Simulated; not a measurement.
# Dy2Cs2Se6Zn2, PBE: a self-consistent calculation at fixed positions

Program: an electronic-structure code (development build), plane waves with its own PAW datasets. The cell is a slab in vacuum. It was generated, and needn't be a real material.

## Input

Lengths are in Å, energies in eV and positions fractional. Keys for the starting density, mixing and convergence are left out.

```yaml
crystal:
  lattice:
    - [7.87304, 0.0, 0.0]
    - [-0.101399, 10.550372, 0.0]
    - [0.0, 0.0, 11.064978]
  atoms:
    - { symbol: Dy, position: [0.10698, 0.019084, 0.296997] }
    - { symbol: Dy, position: [0.12302, 0.514957, 0.299982] }
    - { symbol: Cs, position: [0.60582, 0.759027, 0.220907] }
    - { symbol: Cs, position: [0.487286, 0.255259, 0.042903] }
    - { symbol: Se, position: [0.259192, 0.946566, 0.083812] }
    - { symbol: Se, position: [0.842343, 0.435896, 0.164425] }
    - { symbol: Se, position: [0.829773, 0.055386, 0.168318] }
    - { symbol: Se, position: [0.247391, 0.55912, 0.086492] }
    - { symbol: Se, position: [0.995485, 0.748655, 0.315145] }
    - { symbol: Se, position: [0.214943, 0.255552, 0.274907] }
    - { symbol: Zn, position: [0.133487, 0.749082, 0.117262] }
    - { symbol: Zn, position: [0.964979, 0.251943, 0.143249] }
kpoints:
  mp_grid: { grid: [3, 2, 1], shift: [0.0, 0.5, 0.0] }
magnetization:
  spin_polarized: false
scf:
  occupations: { method: fermi_dirac }
  lower_state_search: "off"
hamiltonian:
  pseudopotentials: { kind: paw }
  xc: pbe
basis:
  ecutwfc: 420
```

## Result

- Free energy: -72008.3866 eV per cell, -6000.6989 eV per atom (its zero depends on the PAW datasets)
- Energy extrapolated to zero smearing: -72007.5512 eV per cell
- Valence electrons: 178
- k-points at the start of the run: 3
- Spin: not polarised

Electrons near each atom are the smooth valence density's integral over a sphere (radii in Å: Dy 1.40, Cs 1.40, Se 1.40, Zn 1.40). The spheres may overlap, only waves up to 11 Å⁻¹ are summed, and the values aren't ionic charges.

| Atom | Electrons |
|---|---|
| Dy 1 | 17.97 |
| Dy 2 | 17.98 |
| Cs 3 | 6.70 |
| Cs 4 | 6.69 |
| Se 5 | 15.03 |
| Se 6 | 15.12 |
| Se 7 | 15.08 |
| Se 8 | 15.15 |
| Se 9 | 15.13 |
| Se 10 | 15.16 |
| Zn 11 | 11.49 |
| Zn 12 | 11.53 |

Long-wave Fourier components of the smooth valence density, as its integral over the cell times exp(-iG·r), in electrons:

| h k l | d, Å | Re | Im |
|---|---|---|---|
| 0 0 1 | 11.065 | 47.7 | -136 |
| 0 1 0 | 10.550 | -0.20 | -1.09 |
| 1 0 0 | 7.873 | 66.1 | -44.6 |
| 0 1 1 | 7.636 | -1.59 | -4.33 |
| 0 1 -1 | 7.636 | 2.27 | -4.45 |
| 1 0 1 | 6.415 | -31.3 | -68.7 |
| 1 0 -1 | 6.415 | 25.9 | 52.5 |
| 1 -1 0 | 6.339 | -11.5 | -0.70 |
| 1 1 0 | 6.281 | 9.12 | 6.10 |
| 0 0 2 | 5.532 | -53.7 | -41.8 |
| 1 -1 1 | 5.500 | -18.4 | 5.76 |
| 1 -1 -1 | 5.500 | -27.1 | 1.26 |
| 1 1 1 | 5.462 | 21.3 | -6.09 |
| 1 1 -1 | 5.462 | 18.8 | -3.72 |

This state isn't known to be the ground state.
